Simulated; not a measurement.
# Sn4Cu4La2, r2SCAN: a self-consistent calculation at fixed positions

Program: an electronic-structure code (development build), plane waves with its own PAW datasets. The cell is strained, with displaced atoms. It was generated, and needn't be a real material.

## Input

Lengths are in Å, energies in eV and positions fractional. Keys for the starting density, mixing and convergence are left out.

```yaml
crystal:
  lattice:
    - [4.560908, -0.006361, -0.041814]
    - [-0.006361, 4.563803, -0.032406]
    - [-0.098438, -0.076288, 10.680977]
  atoms:
    - { symbol: Sn, position: [0.985685, 0.493367, 0.885684] }
    - { symbol: Sn, position: [0.585966, 0.898429, 0.133113] }
    - { symbol: Cu, position: [0.979912, 0.471645, 0.63209] }
    - { symbol: Cu, position: [0.497357, 0.036895, 0.392436] }
    - { symbol: La, position: [0.992668, 0.493878, 0.268092] }
    - { symbol: La, position: [0.485541, 0.002204, 0.781667] }
    - { symbol: Sn, position: [0.029862, 0.021784, 0.493203] }
    - { symbol: Sn, position: [0.393648, 0.509164, 0.525804] }
    - { symbol: Cu, position: [0.993131, 0.930754, 0.995594] }
    - { symbol: Cu, position: [0.55484, 0.492039, 0.962724] }
kpoints:
  mp_grid: { grid: [4, 4, 2], shift: [0.0, 0.0, 0.5] }
magnetization:
  spin_polarized: false
scf:
  occupations: { method: fermi_dirac, width: 0.0323 }
  lower_state_search: "off"
hamiltonian:
  pseudopotentials: { kind: paw }
  xc: r2scan
basis:
  ecutwfc: 500
```

## Result

- Free energy: -63210.0420 eV per cell, -6321.0042 eV per atom (its zero depends on the PAW datasets)
- Energy extrapolated to zero smearing: -63210.0384 eV per cell
- Valence electrons: 154
- k-points at the start of the run: 16
- Spin: not polarised

Electrons near each atom are the smooth valence density's integral over a sphere (radii in Å: Sn 1.40, Cu 1.40, La 1.40). The spheres may overlap, only waves up to 11 Å⁻¹ are summed, and the values aren't ionic charges.

| Atom | Electrons |
|---|---|
| Sn 1 | 12.71 |
| Sn 2 | 12.39 |
| Cu 3 | 18.77 |
| Cu 4 | 18.64 |
| La 5 | 8.16 |
| La 6 | 8.15 |
| Sn 7 | 12.52 |
| Sn 8 | 12.55 |
| Cu 9 | 18.72 |
| Cu 10 | 18.88 |

Long-wave Fourier components of the smooth valence density, as its integral over the cell times exp(-iG·r), in electrons:

| h k l | d, Å | Re | Im |
|---|---|---|---|
| 0 0 1 | 10.679 | 2.98 | 7.23 |
| 0 0 2 | 5.339 | 43.2 | 10.4 |
| 0 1 0 | 4.563 | -3.91 | 4.19 |
| 1 0 0 | 4.560 | 4.45 | 5.78 |
| 1 0 -1 | 4.222 | -1.24 | -1.31 |
| 0 1 -1 | 4.218 | -7.30 | 44.0 |
| 0 1 1 | 4.175 | 1.44 | -12.6 |
| 1 0 1 | 4.166 | 3.04 | 35.9 |
| 0 0 3 | 3.560 | 15.4 | 12.9 |
| 1 0 -2 | 3.500 | -0.52 | 14.9 |
| 0 1 -2 | 3.494 | -3.44 | -7.60 |
| 0 1 2 | 3.445 | 10.4 | 15.9 |
| 1 0 2 | 3.437 | 3.76 | -19.1 |
| 1 -1 0 | 3.231 | -7.29 | -2.04 |

This state isn't known to be the ground state.
